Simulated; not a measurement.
# AlY, r2SCAN: a self-consistent calculation at fixed positions

Program: an electronic-structure code (development build), plane waves with its own PAW datasets. The cell is a known structure type with other elements put in, at an estimated volume, with no exact symmetry. It was generated, and needn't be a real material.

## Input

Lengths are in Å, energies in eV and positions fractional. Keys for the starting density, mixing and convergence are left out.

```yaml
crystal:
  lattice:
    - [-0.00386473, 2.64117758, 2.63540495]
    - [2.64340297, -0.00857608, 2.64011531]
    - [2.64847973, 2.6509647, -0.01365185]
  atoms:
    - { symbol: Al, position: [0.039017, 0.966734, 0.991839] }
    - { symbol: "Y", position: [0.501054, 0.464868, 0.526818] }
kpoints:
  mp_grid: { grid: [6, 6, 6], shift: [0.5, 0.0, 0.0] }
magnetization:
  spin_polarized: false
scf:
  occupations: { method: fermi_dirac }
  lower_state_search: "off"
hamiltonian:
  pseudopotentials: { kind: paw }
  xc: r2scan
basis:
  ecutwfc: 500
```

## Result

- Free energy: -4398.3681 eV per cell, -2199.1841 eV per atom (its zero depends on the PAW datasets)
- Energy extrapolated to zero smearing: -4398.3389 eV per cell
- Valence electrons: 14
- k-points at the start of the run: 108
- Spin: not polarised

Electrons near each atom are the smooth valence density's integral over a sphere (radii in Å: Al 1.40, Y 1.40). The spheres may overlap, only waves up to 11 Å⁻¹ are summed, and the values aren't ionic charges.

| Atom | Electrons |
|---|---|
| Al 1 | 2.48 |
| Y 2 | 9.33 |

Long-wave Fourier components of the smooth valence density, as the integral over the cell of the density times exp(-iG·r), in electrons:

| h k l | d, Å | Re | Im |
|---|---|---|---|
| 0 0 1 | 3.068 | -4.79 | 0.95 |
| 0 1 0 | 3.060 | -4.74 | -1.07 |
| 1 0 0 | 3.053 | -4.87 | -0.11 |
| 1 1 1 | 3.047 | -4.83 | -0.24 |
| 1 0 1 | 2.650 | 4.58 | -0.82 |
| 0 1 1 | 2.648 | 4.63 | 0.31 |
| 1 1 0 | 2.644 | 4.53 | 0.90 |
| 0 1 -1 | 1.879 | 2.19 | 0.94 |
| 1 0 -1 | 1.874 | 2.34 | 0.46 |
| 1 1 2 | 1.874 | 2.34 | -0.32 |
| 1 -1 0 | 1.873 | 2.31 | -0.50 |
| 1 2 1 | 1.868 | 2.26 | 0.62 |
| 2 1 1 | 1.865 | 2.34 | 0.14 |
| 1 0 2 | 1.601 | -1.66 | 0.56 |

This state isn't known to be the ground state.
